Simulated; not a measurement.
# Sn4Co2, a composed functional: a self-consistent calculation at fixed positions

Program: an electronic-structure code (development build), plane waves with its own PAW datasets. The cell is a known structure type with other elements put in, then strained and with its atoms displaced. It was generated, and needn't be a real material.

## Input

Lengths are in Å, energies in eV and positions fractional. Keys for the starting density, mixing and convergence are left out.

```yaml
crystal:
  lattice:
    - [-0.106091, 0.011452, 5.353109]
    - [3.310499, -3.275197, 2.604382]
    - [3.400468, 3.259074, -2.734663]
  atoms:
    - { symbol: Sn, position: [0.65586, 0.513332, 0.834831] }
    - { symbol: Sn, position: [0.173734, 0.188045, 0.502879] }
    - { symbol: Sn, position: [0.324867, 0.503779, 0.178962] }
    - { symbol: Sn, position: [0.829415, 0.822864, 0.484852] }
    - { symbol: Co, position: [0.226623, 0.01503, 0.982803] }
    - { symbol: Co, position: [0.777143, 0.9837, 0.009049] }
kpoints:
  mp_grid: { grid: [4, 4, 4], shift: [0.0, 0.5, 0.5] }
magnetization:
  spin_polarized: false
scf:
  occupations: { method: fermi_dirac }
  lower_state_search: "off"
hamiltonian:
  pseudopotentials: { kind: paw }
  xc: { exchange: r2scan, correlation: pbe }
basis:
  ecutwfc: 500
```

## Result

- Free energy: -34413.6891 eV per cell, -5735.6149 eV per atom (its zero depends on the PAW datasets)
- Energy extrapolated to zero smearing: -34413.6281 eV per cell
- Valence electrons: 90
- k-points at the start of the run: 32
- Spin: not polarised

Electrons near each atom are the smooth valence density's integral over a sphere (radii in Å: Sn 1.40, Co 1.39). The spheres may overlap, only waves up to 11 Å⁻¹ are summed, and the values aren't ionic charges.

| Atom | Electrons |
|---|---|
| Sn 1 | 12.21 |
| Sn 2 | 12.19 |
| Sn 3 | 12.22 |
| Sn 4 | 12.20 |
| Co 5 | 16.59 |
| Co 6 | 16.62 |

Long-wave Fourier components of the smooth valence density, as its integral over the cell times exp(-iG·r), in electrons:

| h k l | d, Å | Re | Im |
|---|---|---|---|
| 0 1 0 | 4.696 | 17.0 | 0.98 |
| 0 0 1 | 4.673 | 18.3 | -0.51 |
| 1 0 -1 | 4.265 | 2.26 | 1.56 |
| 1 0 0 | 4.151 | 3.86 | -0.77 |
| 1 1 -1 | 4.134 | -0.33 | -1.48 |
| 1 1 0 | 4.105 | -0.91 | 0.60 |
| 0 1 1 | 3.353 | 11.6 | 1.63 |
| 0 1 -1 | 3.273 | 10.2 | 0.12 |
| 2 1 -1 | 2.675 | 5.58 | 1.34 |
| 1 -1 -1 | 2.652 | -17.4 | -1.10 |
| 1 0 -2 | 2.640 | 22.3 | 1.42 |
| 1 -1 0 | 2.604 | 27.7 | 1.11 |
| 1 1 -2 | 2.588 | -23.8 | -0.29 |
| 1 2 0 | 2.570 | -20.9 | 1.38 |

This state isn't known to be the ground state.
